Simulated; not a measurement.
# Mo2Co5Ru, PBE: a self-consistent calculation at fixed positions

Program: an electronic-structure code (development build), plane waves with its own PAW datasets. The cell is a crystal's, with a point defect. It was generated, and needn't be a real material.

## Input

Lengths are in Å, energies in eV and positions fractional. Keys for the starting density, mixing and convergence are left out.

```yaml
crystal:
  lattice:
    - [5.29068, 0.044186, 0.006179]
    - [-2.607074, 4.615609, -0.003116]
    - [0.004959, -2.5e-05, 4.291587]
  atoms:
    - { symbol: Mo, position: [0.327886, 0.665357, 0.259448] }
    - { symbol: Mo, position: [0.659955, 0.330986, 0.761598] }
    - { symbol: Co, position: [0.858161, 0.690228, 0.25815] }
    - { symbol: Ru, position: [0.154197, 0.830131, 0.765896] }
    - { symbol: Co, position: [0.334575, 0.156475, 0.232014] }
    - { symbol: Co, position: [0.171805, 0.337436, 0.741476] }
    - { symbol: Co, position: [0.842951, 0.162233, 0.248526] }
    - { symbol: Co, position: [0.67624, 0.817381, 0.745539] }
kpoints:
  mp_grid: { grid: [4, 4, 4], shift: [0.0, 0.5, 0.0] }
magnetization:
  spin_polarized: false
scf:
  occupations: { method: fermi_dirac }
  lower_state_search: "off"
hamiltonian:
  pseudopotentials: { kind: paw }
  xc: pbe
basis:
  ecutwfc: 420
```

## Result

- Free energy: -41421.0324 eV per cell, -5177.6290 eV per atom (its zero depends on the PAW datasets)
- Energy extrapolated to zero smearing: -41420.8824 eV per cell
- Valence electrons: 129
- k-points at the start of the run: 32
- Spin: not polarised

Electrons near each atom are the smooth valence density's integral over a sphere (radii in Å: Mo 1.40, Co 1.39, Ru 1.40). The spheres may overlap, only waves up to 11 Å⁻¹ are summed, and the values aren't ionic charges.

| Atom | Electrons |
|---|---|
| Mo 1 | 12.71 |
| Mo 2 | 12.67 |
| Co 3 | 16.94 |
| Ru 4 | 15.44 |
| Co 5 | 16.93 |
| Co 6 | 16.89 |
| Co 7 | 16.74 |
| Co 8 | 16.90 |

Long-wave Fourier components of the smooth valence density, as its integral over the cell times exp(-iG·r), in electrons:

| h k l | d, Å | Re | Im |
|---|---|---|---|
| 0 1 0 | 4.637 | 4.45 | 0.78 |
| 1 0 0 | 4.628 | 6.85 | 0.36 |
| 1 -1 0 | 4.563 | 8.04 | -0.17 |
| 0 0 1 | 4.292 | 1.22 | -2.18 |
| 1 0 1 | 3.150 | 3.16 | -4.58 |
| 0 1 -1 | 3.150 | 7.06 | 3.88 |
| 0 1 1 | 3.150 | -3.52 | -7.34 |
| 1 0 -1 | 3.144 | -4.72 | 1.99 |
| 1 -1 1 | 3.129 | -10.2 | 0.75 |
| 1 -1 -1 | 3.123 | 8.59 | -7.41 |
| 1 1 0 | 2.689 | -12.9 | 4.24 |
| 1 -2 0 | 2.650 | -7.25 | -5.23 |
| 2 -1 0 | 2.645 | -6.61 | 2.62 |
| 0 2 0 | 2.319 | -38.2 | -3.29 |

This state isn't known to be the ground state.
